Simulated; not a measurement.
# NiS, r2SCAN: a self-consistent calculation at fixed positions

Program: an electronic-structure code (development build), plane waves with its own PAW datasets. The cell is a known structure type with other elements put in, at an estimated volume. It was generated, and needn't be a real material.

## Input

Lengths are in Å, energies in eV and positions fractional. Keys for the starting density, mixing and convergence are left out.

```yaml
crystal:
  lattice:
    - [0.0, 2.50939101, 2.50939101]
    - [2.50939101, 0.0, 2.50939101]
    - [2.50939101, 2.50939101, 0.0]
  atoms:
    - { symbol: Ni, position: [0.0, 0.0, 0.0], spin: 2.0 }
    - { symbol: S, position: [0.5, 0.5, 0.5] }
kpoints:
  mp_grid: { grid: [6, 6, 6], shift: [0.0, 0.0, 0.0] }
magnetization:
  spin_polarized: true
scf:
  occupations: { method: fermi_dirac }
hamiltonian:
  pseudopotentials: { kind: paw }
  xc: r2scan
basis:
  ecutwfc: 500
```

## Result

- Free energy: -6751.6346 eV per cell, -3375.8173 eV per atom (its zero depends on the PAW datasets)
- Energy extrapolated to zero smearing: -6751.6159 eV per cell
- Valence electrons: 24
- k-points at the start of the run: 16
- Spin: collinear
- Total spin moment of the cell: about 1.6 μB

Electrons near each atom are the smooth valence density's integral over a sphere (radii in Å: Ni 1.38, S 1.32). The spheres may overlap, only waves up to 11 Å⁻¹ are summed, and the values aren't ionic charges. The spin moments are the program's own, from other spheres that don't overlap.

| Atom | Electrons | Spin moment, μB |
|---|---|---|
| Ni 1 | 17.24 | 1.38 |
| S 2 | 5.40 | 0.19 |

Long-wave Fourier components of the smooth valence density, as the integral over the cell of the density times exp(-iG·r), in electrons:

| h k l | d, Å | Re | Im |
|---|---|---|---|
| 0 0 1 | 2.898 | 10.8 | 0.00 |
| 0 1 0 | 2.898 | 10.8 | 0.00 |
| 1 0 0 | 2.898 | 10.8 | 0.00 |
| 1 1 1 | 2.898 | 10.8 | 0.00 |
| 0 1 1 | 2.509 | 14.0 | 0.00 |
| 1 0 1 | 2.509 | 14.0 | 0.00 |
| 1 1 0 | 2.509 | 14.0 | 0.00 |
| 0 1 -1 | 1.774 | 9.83 | 0.00 |
| 1 0 -1 | 1.774 | 9.83 | 0.00 |
| 1 1 2 | 1.774 | 9.83 | 0.00 |
| 1 2 1 | 1.774 | 9.83 | 0.00 |
| 1 -1 0 | 1.774 | 9.83 | 0.00 |
| 2 1 1 | 1.774 | 9.83 | 0.00 |
| 0 1 2 | 1.513 | 8.00 | 0.00 |

This state isn't known to be the ground state.
